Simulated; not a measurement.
# Au2Sr2Sb2, r2SCAN: a self-consistent calculation at fixed positions

Program: an electronic-structure code (development build), plane waves with its own PAW datasets. The cell matches entry 1510286 of the Crystallography Open Database, at 1.034 times its volume per atom.

## Input

Lengths are in Å, energies in eV and positions fractional. Keys for the starting density, mixing and convergence are left out.

```yaml
crystal:
  lattice:
    - [2.362445, 4.091873, 0.0]
    - [-2.362445, 4.091873, 0.0]
    - [0.0, 0.0, 8.794442]
  atoms:
    - { symbol: Au, position: [0.0, 0.0, 0.0] }
    - { symbol: Au, position: [0.0, 0.0, 0.5] }
    - { symbol: Sr, position: [0.3333, 0.3334, 0.25] }
    - { symbol: Sr, position: [0.6666, 0.6667, 0.75] }
    - { symbol: Sb, position: [0.3333, 0.3334, 0.75] }
    - { symbol: Sb, position: [0.6666, 0.6667, 0.25] }
kpoints:
  mp_grid: { grid: [5, 5, 2], shift: [0.0, 0.0, 0.0] }
magnetization:
  spin_polarized: false
scf:
  occupations: { method: cold, width: 0.0159 }
  lower_state_search: "off"
hamiltonian:
  pseudopotentials: { kind: paw }
  xc: r2scan
basis:
  ecutwfc: 500
```

## Result

- Free energy: -46433.7290 eV per cell, -7738.9548 eV per atom (its zero depends on the PAW datasets)
- Energy extrapolated to zero smearing: -46433.7291 eV per cell
- Valence electrons: 88
- k-points at the start of the run: 18
- Spin: not polarised

Electrons near each atom are the smooth valence density's integral over a sphere (radii in Å: Au 1.40, Sr 1.40, Sb 1.40). The spheres may overlap, only waves up to 11 Å⁻¹ are summed, and the values aren't ionic charges.

| Atom | Electrons |
|---|---|
| Au 1 | 17.67 |
| Au 2 | 17.67 |
| Sr 3 | 8.30 |
| Sr 4 | 8.30 |
| Sb 5 | 13.29 |
| Sb 6 | 13.29 |

Long-wave Fourier components of the smooth valence density, as its integral over the cell times exp(-iG·r), in electrons:

| h k l | d, Å | Re | Im |
|---|---|---|---|
| 0 0 2 | 4.397 | -6.22 | 0.00 |
| 0 1 0 | 4.092 | 11.9 | 0.01 |
| 1 0 0 | 4.092 | 11.9 | -0.01 |
| 1 1 0 | 4.092 | 11.9 | 0.00 |
| 0 1 1 | 3.710 | 8.13 | 0.00 |
| 0 1 -1 | 3.710 | -8.13 | 0.00 |
| 1 0 1 | 3.710 | 8.13 | 0.00 |
| 1 0 -1 | 3.710 | -8.13 | 0.00 |
| 1 1 1 | 3.710 | -8.13 | 0.00 |
| 1 1 -1 | 3.710 | 8.13 | 0.00 |
| 0 1 2 | 2.995 | 37.0 | 0.00 |
| 0 1 -2 | 2.995 | 37.0 | 0.00 |
| 1 0 2 | 2.995 | 37.0 | 0.00 |
| 1 0 -2 | 2.995 | 37.0 | 0.00 |

This state isn't known to be the ground state.
